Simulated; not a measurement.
# Cs2Sm2Hg2Se6S, PBE: a self-consistent calculation at fixed positions

Program: an electronic-structure code (development build), plane waves with its own PAW datasets. The cell is a crystal's, with a point defect. It was generated, and needn't be a real material.

## Input

Lengths are in Å, energies in eV and positions fractional. Keys for the starting density, mixing and convergence are left out.

```yaml
crystal:
  lattice:
    - [4.290545, -0.006567, -0.005092]
    - [2.157413, -7.949265, -0.001031]
    - [0.013212, 0.002127, -11.141281]
  atoms:
    - { symbol: Cs, position: [0.769425, 0.506836, 0.746956] }
    - { symbol: Cs, position: [0.257991, 0.481439, 0.256861] }
    - { symbol: Sm, position: [0.009382, 0.012333, 0.995688] }
    - { symbol: Sm, position: [0.011847, 0.979288, 0.487881] }
    - { symbol: Hg, position: [0.503596, 0.076811, 0.751687] }
    - { symbol: Hg, position: [0.542591, 0.899118, 0.260029] }
    - { symbol: Se, position: [0.323635, 0.239865, 0.977522] }
    - { symbol: Se, position: [0.622359, 0.742096, 0.472221] }
    - { symbol: Se, position: [0.656214, 0.754255, 0.048234] }
    - { symbol: Se, position: [0.353597, 0.251968, 0.53672] }
    - { symbol: Se, position: [0.001586, 0.882142, 0.759638] }
    - { symbol: Se, position: [0.940264, 0.122058, 0.237589] }
    - { symbol: S, position: [0.707123, 0.343301, 0.473958] }
kpoints:
  mp_grid: { grid: [4, 3, 2], shift: [0.5, 0.0, 0.5] }
magnetization:
  spin_polarized: false
scf:
  occupations: { method: fermi_dirac }
  lower_state_search: "off"
hamiltonian:
  pseudopotentials: { kind: paw }
  xc: pbe
basis:
  ecutwfc: 420
```

## Result

- Free energy: -89176.3988 eV per cell, -6859.7230 eV per atom (its zero depends on the PAW datasets)
- Energy extrapolated to zero smearing: -89175.5942 eV per cell
- Valence electrons: 192
- k-points at the start of the run: 12
- Spin: not polarised

Electrons near each atom are the smooth valence density's integral over a sphere (radii in Å: Cs 1.40, Sm 1.40, Hg 1.40, Se 1.40, S 1.32). The spheres may overlap, only waves up to 11 Å⁻¹ are summed, and the values aren't ionic charges.

| Atom | Electrons |
|---|---|
| Cs 1 | 6.70 |
| Cs 2 | 6.72 |
| Sm 3 | 13.76 |
| Sm 4 | 13.69 |
| Hg 5 | 18.70 |
| Hg 6 | 18.60 |
| Se 7 | 15.06 |
| Se 8 | 15.05 |
| Se 9 | 14.99 |
| Se 10 | 15.40 |
| Se 11 | 15.24 |
| Se 12 | 15.03 |
| S 13 | 5.65 |

Long-wave Fourier components of the smooth valence density, as its integral over the cell times exp(-iG·r), in electrons:

| h k l | d, Å | Re | Im |
|---|---|---|---|
| 0 0 1 | 11.141 | -5.02 | -3.27 |
| 0 1 0 | 7.946 | 64.3 | -2.08 |
| 0 1 -1 | 6.470 | -3.34 | -1.89 |
| 0 1 1 | 6.468 | 15.7 | 1.28 |
| 0 0 2 | 5.571 | 6.77 | 0.96 |
| 0 1 -2 | 4.562 | -12.7 | -8.15 |
| 0 1 2 | 4.561 | -16.0 | -2.28 |
| 1 1 0 | 4.145 | -23.0 | -0.19 |
| 1 0 0 | 4.139 | -13.8 | 9.24 |
| 0 2 0 | 3.973 | -7.09 | 5.33 |
| 1 1 1 | 3.888 | -28.1 | -2.47 |
| 1 0 1 | 3.883 | 15.9 | -1.40 |
| 1 1 -1 | 3.882 | 17.7 | 2.10 |
| 1 0 -1 | 3.877 | -0.89 | -5.17 |

This state isn't known to be the ground state.
